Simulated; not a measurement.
# InSnS4Li2, r2SCAN: a self-consistent calculation at fixed positions

Program: an electronic-structure code (development build), plane waves with its own PAW datasets. The cell is a known structure type with other elements put in, then strained and with its atoms displaced. It was generated, and needn't be a real material.

## Input

Lengths are in Å, energies in eV and positions fractional. Keys for the starting density, mixing and convergence are left out.

```yaml
crystal:
  lattice:
    - [-3.336156, 3.382931, 3.84537]
    - [3.219846, -3.404509, 3.765749]
    - [3.230084, 3.298436, -3.863506]
  atoms:
    - { symbol: In, position: [0.001324, 0.987212, 0.984646] }
    - { symbol: Sn, position: [0.508134, 0.493204, 0.007873] }
    - { symbol: S, position: [0.458607, 0.468813, 0.58325] }
    - { symbol: S, position: [0.545266, 0.128644, 0.006642] }
    - { symbol: S, position: [0.842526, 0.841667, 0.380245] }
    - { symbol: S, position: [0.164546, 0.564161, 0.033352] }
    - { symbol: Li, position: [0.75974, 0.259051, 0.516563] }
    - { symbol: Li, position: [0.238915, 0.727634, 0.468193] }
kpoints:
  mp_grid: { grid: [4, 4, 4], shift: [0.0, 0.0, 0.0] }
magnetization:
  spin_polarized: false
scf:
  occupations: { method: fermi_dirac }
  lower_state_search: "off"
hamiltonian:
  pseudopotentials: { kind: paw }
  xc: r2scan
basis:
  ecutwfc: 500
```

## Result

- Free energy: -15688.8241 eV per cell, -1961.1030 eV per atom (its zero depends on the PAW datasets)
- Energy extrapolated to zero smearing: -15688.7960 eV per cell
- Valence electrons: 57
- k-points at the start of the run: 36
- Spin: not polarised

Electrons near each atom are the smooth valence density's integral over a sphere (radii in Å: In 1.40, Sn 1.40, S 1.32, Li 1.40). The spheres may overlap, only waves up to 11 Å⁻¹ are summed, and the values aren't ionic charges.

| Atom | Electrons |
|---|---|
| In 1 | 11.14 |
| Sn 2 | 12.96 |
| S 3 | 5.37 |
| S 4 | 5.45 |
| S 5 | 5.69 |
| S 6 | 5.48 |
| Li 7 | 2.72 |
| Li 8 | 2.99 |

Long-wave Fourier components of the smooth valence density, as its integral over the cell times exp(-iG·r), in electrons:

| h k l | d, Å | Re | Im |
|---|---|---|---|
| 0 1 -1 | 5.035 | -3.18 | -1.59 |
| 1 0 0 | 5.004 | -4.41 | 0.47 |
| 1 0 -1 | 4.994 | -2.94 | -1.17 |
| 0 1 0 | 4.845 | -4.20 | 1.76 |
| 1 -1 0 | 4.715 | 17.5 | -1.06 |
| 0 0 1 | 4.564 | 17.5 | -1.69 |
| 1 1 -1 | 3.804 | 7.97 | 0.31 |
| 1 -1 1 | 3.339 | 10.6 | -1.04 |
| 1 -1 -1 | 3.223 | 10.2 | -2.11 |
| 2 0 -1 | 2.987 | 18.6 | -10.1 |
| 1 1 -2 | 2.960 | 18.8 | 7.93 |
| 0 2 -1 | 2.935 | 18.7 | -6.88 |
| 1 1 0 | 2.886 | 18.4 | 8.68 |
| 2 -1 0 | 2.803 | 1.03 | 4.74 |

This state isn't known to be the ground state.
